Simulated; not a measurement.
# RbP3Zn4, PBE: a self-consistent calculation at fixed positions

Program: an electronic-structure code (development build), plane waves with its own PAW datasets. The cell is a known structure type with other elements put in, then strained and with its atoms displaced. It was generated, and needn't be a real material.

## Input

Lengths are in Å, energies in eV and positions fractional. Keys for the starting density, mixing and convergence are left out.

```yaml
crystal:
  lattice:
    - [4.036859, -0.00764, -0.004908]
    - [-0.00764, 4.011355, 0.013407]
    - [-0.012413, 0.033909, 10.211626]
  atoms:
    - { symbol: Rb, position: [0.992187, 0.994488, 0.497545] }
    - { symbol: P, position: [0.490786, 0.501207, 0.279091] }
    - { symbol: P, position: [0.496133, 0.50383, 0.727619] }
    - { symbol: P, position: [0.009701, 0.983236, 0.003191] }
    - { symbol: Zn, position: [0.000422, 0.497167, 0.151636] }
    - { symbol: Zn, position: [0.501231, 0.002893, 0.147372] }
    - { symbol: Zn, position: [0.989501, 0.494191, 0.854351] }
    - { symbol: Zn, position: [0.497235, 0.005685, 0.849403] }
kpoints:
  mp_grid: { grid: [5, 5, 2], shift: [0.0, 0.5, 0.0] }
magnetization:
  spin_polarized: false
scf:
  occupations: { method: fermi_dirac }
  lower_state_search: "off"
hamiltonian:
  pseudopotentials: { kind: paw }
  xc: pbe
basis:
  ecutwfc: 420
```

## Result

- Free energy: -18812.9213 eV per cell, -2351.6152 eV per atom (its zero depends on the PAW datasets)
- Energy extrapolated to zero smearing: -18812.9167 eV per cell
- Valence electrons: 72
- k-points at the start of the run: 26
- Spin: not polarised

Electrons near each atom are the smooth valence density's integral over a sphere (radii in Å: Rb 1.40, P 1.39, Zn 1.40). The spheres may overlap, only waves up to 11 Å⁻¹ are summed, and the values aren't ionic charges.

| Atom | Electrons |
|---|---|
| Rb 1 | 7.42 |
| P 2 | 4.58 |
| P 3 | 4.61 |
| P 4 | 4.77 |
| Zn 5 | 11.39 |
| Zn 6 | 11.38 |
| Zn 7 | 11.39 |
| Zn 8 | 11.41 |

Long-wave Fourier components of the smooth valence density, as its integral over the cell times exp(-iG·r), in electrons:

| h k l | d, Å | Re | Im |
|---|---|---|---|
| 0 0 1 | 10.211 | 22.3 | -0.32 |
| 0 0 2 | 5.106 | -9.04 | 0.46 |
| 1 0 0 | 4.037 | 2.49 | 0.37 |
| 0 1 0 | 4.011 | 2.50 | -0.45 |
| 1 0 -1 | 3.757 | -1.28 | 0.41 |
| 1 0 1 | 3.751 | -2.11 | -0.57 |
| 0 1 1 | 3.742 | -1.53 | -0.35 |
| 0 1 -1 | 3.725 | -2.00 | -0.67 |
| 0 0 3 | 3.404 | -34.2 | -0.06 |
| 1 0 -2 | 3.170 | 10.8 | -0.03 |
| 0 1 2 | 3.164 | 10.5 | 0.18 |
| 1 0 2 | 3.163 | 10.0 | 0.31 |
| 0 1 -2 | 3.144 | 9.79 | 0.98 |
| 1 -1 0 | 2.851 | -23.9 | -0.63 |

This state isn't known to be the ground state.
